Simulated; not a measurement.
# LaO3, r2SCAN: a self-consistent calculation at fixed positions

Program: an electronic-structure code (development build), plane waves with its own PAW datasets. The system is an isolated atom, molecule or cluster in a periodic box.

## Input

Lengths are in Å, energies in eV and positions fractional. Keys for the starting density, mixing and convergence are left out.

```yaml
crystal:
  lattice:
    - [15.031982, 0.0, 0.0]
    - [0.0, 15.031982, 0.0]
    - [0.0, 0.0, 15.031982]
  atoms:
    - { symbol: La, position: [0.5, 0.5, 0.5] }
    - { symbol: O, position: [0.655986562, 0.5, 0.5] }
    - { symbol: O, position: [0.422006719, 0.635088325, 0.5] }
    - { symbol: O, position: [0.422006719, 0.364911675, 0.5] }
kpoints:
  mp_grid: { grid: [1, 1, 1], shift: [0.0, 0.0, 0.0] }
magnetization:
  spin_polarized: true
scf:
  occupations: { method: fermi_dirac }
hamiltonian:
  pseudopotentials: { kind: paw }
  xc: r2scan
basis:
  ecutwfc: 500
```

## Result

- Free energy: -7964.0580 eV per cell, -1991.0145 eV per atom (its zero depends on the PAW datasets)
- Energy extrapolated to zero smearing: -7964.0579 eV per cell
- Valence electrons: 29
- k-points at the start of the run: 1 (the crystal's symmetry wasn't imposed)
- Spin: collinear
- Total spin moment of the cell: about 3.0 μB

Electrons near each atom are the smooth valence density's integral over a sphere (radii in Å: La 1.40, O 0.95). The spheres may overlap, only waves up to 11 Å⁻¹ are summed, and the values aren't ionic charges. The spin moments are the program's own, from other spheres that don't overlap.

| Atom | Electrons | Spin moment, μB |
|---|---|---|
| La 1 | 8.22 | -0.02 |
| O 2 | 5.34 | 0.93 |
| O 3 | 5.34 | 0.93 |
| O 4 | 5.34 | 0.93 |

Long-wave Fourier components of the smooth valence density, as its integral over the cell times exp(-iG·r), in electrons:

| h k l | d, Å | Re | Im |
|---|---|---|---|
| 0 0 1 | 15.032 | -28.3 | 0.00 |
| 0 1 0 | 15.032 | -24.0 | 0.00 |
| 1 0 0 | 15.032 | -24.0 | -0.72 |
| 0 1 1 | 10.629 | 23.5 | 0.00 |
| 0 1 -1 | 10.629 | 23.5 | 0.00 |
| 1 0 1 | 10.629 | 23.5 | 0.70 |
| 1 0 -1 | 10.629 | 23.5 | 0.70 |
| 1 1 0 | 10.629 | 19.7 | -1.33 |
| 1 -1 0 | 10.629 | 19.7 | -1.33 |
| 1 1 1 | 8.679 | -19.2 | 1.31 |
| 1 1 -1 | 8.679 | -19.2 | 1.31 |
| 1 -1 1 | 8.679 | -19.2 | 1.31 |
| 1 -1 -1 | 8.679 | -19.2 | 1.31 |
| 0 0 2 | 7.516 | 26.5 | 0.00 |

This state isn't known to be the ground state.
